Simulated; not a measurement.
# Ir2P4, PBEsol: a self-consistent calculation at fixed positions

Program: an electronic-structure code (development build), plane waves with its own PAW datasets. The cell is a known structure type with other elements put in, at an estimated volume. It was generated, and needn't be a real material.

## Input

Lengths are in Å, energies in eV and positions fractional. Keys for the starting density, mixing and convergence are left out.

```yaml
crystal:
  lattice:
    - [5.17532348, 0.0, 0.0]
    - [0.0, 5.98796354, 0.0]
    - [0.0, 0.0, 2.96070514]
  atoms:
    - { symbol: Ir, position: [0.0, 0.0, 0.0] }
    - { symbol: Ir, position: [0.5, 0.5, 0.5] }
    - { symbol: P, position: [0.1634, 0.3723, 0.0] }
    - { symbol: P, position: [0.8366, 0.6277, 0.0] }
    - { symbol: P, position: [0.6634, 0.1277, 0.5] }
    - { symbol: P, position: [0.3366, 0.8723, 0.5] }
kpoints:
  mp_grid: { grid: [4, 3, 6], shift: [0.0, 0.5, 0.0] }
magnetization:
  spin_polarized: false
scf:
  occupations: { method: fermi_dirac }
  lower_state_search: "off"
hamiltonian:
  pseudopotentials: { kind: paw }
  xc: pbesol
basis:
  ecutwfc: 420
```

## Result

- Free energy: -26561.7393 eV per cell, -4426.9566 eV per atom (its zero depends on the PAW datasets)
- Energy extrapolated to zero smearing: -26561.6892 eV per cell
- Valence electrons: 54
- k-points at the start of the run: 24
- Spin: not polarised

Electrons near each atom are the smooth valence density's integral over a sphere (radii in Å: Ir 1.40, P 1.39). The spheres may overlap, only waves up to 11 Å⁻¹ are summed, and the values aren't ionic charges.

| Atom | Electrons |
|---|---|
| Ir 1 | 16.35 |
| Ir 2 | 16.35 |
| P 3 | 4.86 |
| P 4 | 4.86 |
| P 5 | 4.86 |
| P 6 | 4.86 |

Long-wave Fourier components of the smooth valence density, as the integral over the cell of the density times exp(-iG·r), in electrons:

| h k l | d, Å | Re | Im |
|---|---|---|---|
| 1 1 0 | 3.916 | 20.7 | 0.00 |
| 1 -1 0 | 3.916 | 20.7 | 0.00 |
| 0 2 0 | 2.994 | 19.6 | 0.00 |
| 0 1 1 | 2.654 | 13.9 | 0.00 |
| 0 1 -1 | 2.654 | 13.9 | 0.00 |
| 1 2 0 | 2.592 | 3.90 | 0.00 |
| 1 -2 0 | 2.592 | -3.90 | 0.00 |
| 2 0 0 | 2.588 | 14.7 | 0.00 |
| 1 0 1 | 2.570 | 19.1 | 0.00 |
| 1 0 -1 | 2.570 | 19.1 | 0.00 |
| 2 1 0 | 2.375 | -2.22 | 0.00 |
| 2 -1 0 | 2.375 | 2.22 | 0.00 |
| 1 1 1 | 2.362 | -2.04 | 0.00 |
| 1 1 -1 | 2.362 | -2.04 | 0.00 |

This state isn't known to be the ground state.
